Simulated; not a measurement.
# Mn3Se3H3, r2SCAN: a self-consistent calculation at fixed positions

Program: an electronic-structure code (development build), plane waves with its own PAW datasets. The cell is a known structure type with other elements put in, at an estimated volume. It was generated, and needn't be a real material.

## Input

Lengths are in Å, energies in eV and positions fractional. Keys for the starting density, mixing and convergence are left out.

```yaml
crystal:
  lattice:
    - [6.407592, 0.0, 0.0]
    - [-3.203796, 5.549142, 0.0]
    - [0.0, 0.0, 3.87052]
  atoms:
    - { symbol: Mn, position: [0.2347, 0.0, 0.5] }
    - { symbol: Mn, position: [0.7653, 0.7653, 0.5] }
    - { symbol: Mn, position: [0.0, 0.2347, 0.5] }
    - { symbol: Se, position: [0.3333, 0.6667, 0.5] }
    - { symbol: Se, position: [0.6667, 0.3333, 0.5] }
    - { symbol: H, position: [0.57873, 0.0, 0.0] }
    - { symbol: H, position: [0.42127, 0.42127, 0.0] }
    - { symbol: H, position: [0.0, 0.57873, 0.0] }
    - { symbol: Se, position: [0.0, 0.0, 0.0] }
kpoints:
  mp_grid: { grid: [3, 3, 5], shift: [0.0, 0.0, 0.5] }
magnetization:
  spin_polarized: false
scf:
  occupations: { method: fermi_dirac }
  lower_state_search: "off"
hamiltonian:
  pseudopotentials: { kind: paw }
  xc: r2scan
basis:
  ecutwfc: 500
```

## Result

- Free energy: -28183.3679 eV per cell, -3131.4853 eV per atom (its zero depends on the PAW datasets)
- Energy extrapolated to zero smearing: -28183.0916 eV per cell
- Valence electrons: 96
- k-points at the start of the run: 12
- Spin: not polarised

Electrons near each atom are the smooth valence density's integral over a sphere (radii in Å: Mn 1.40, Se 1.40, H 0.66). The spheres may overlap, only waves up to 11 Å⁻¹ are summed, and the values aren't ionic charges.

| Atom | Electrons |
|---|---|
| Mn 1 | 14.42 |
| Mn 2 | 14.42 |
| Mn 3 | 14.42 |
| Se 4 | 14.92 |
| Se 5 | 14.92 |
| H 6 | 0.44 |
| H 7 | 0.44 |
| H 8 | 0.44 |
| Se 9 | 15.34 |

Long-wave Fourier components of the smooth valence density, as its integral over the cell times exp(-iG·r), in electrons:

| h k l | d, Å | Re | Im |
|---|---|---|---|
| 0 1 0 | 5.549 | 15.1 | 0.00 |
| 1 0 0 | 5.549 | 15.1 | 0.00 |
| 1 -1 0 | 5.549 | 15.1 | 0.00 |
| 0 0 1 | 3.870 | -45.6 | 0.00 |
| 1 1 0 | 3.204 | 24.6 | -18.1 |
| 1 -2 0 | 3.204 | 24.6 | -18.1 |
| 2 -1 0 | 3.204 | 24.6 | 18.1 |
| 0 1 1 | 3.175 | 9.07 | 0.00 |
| 0 1 -1 | 3.175 | 9.07 | 0.00 |
| 1 0 1 | 3.175 | 9.07 | 0.00 |
| 1 0 -1 | 3.175 | 9.07 | 0.00 |
| 1 -1 1 | 3.175 | 9.08 | 0.00 |
| 1 -1 -1 | 3.175 | 9.08 | 0.00 |
| 0 2 0 | 2.775 | -8.25 | 0.00 |

This state isn't known to be the ground state.
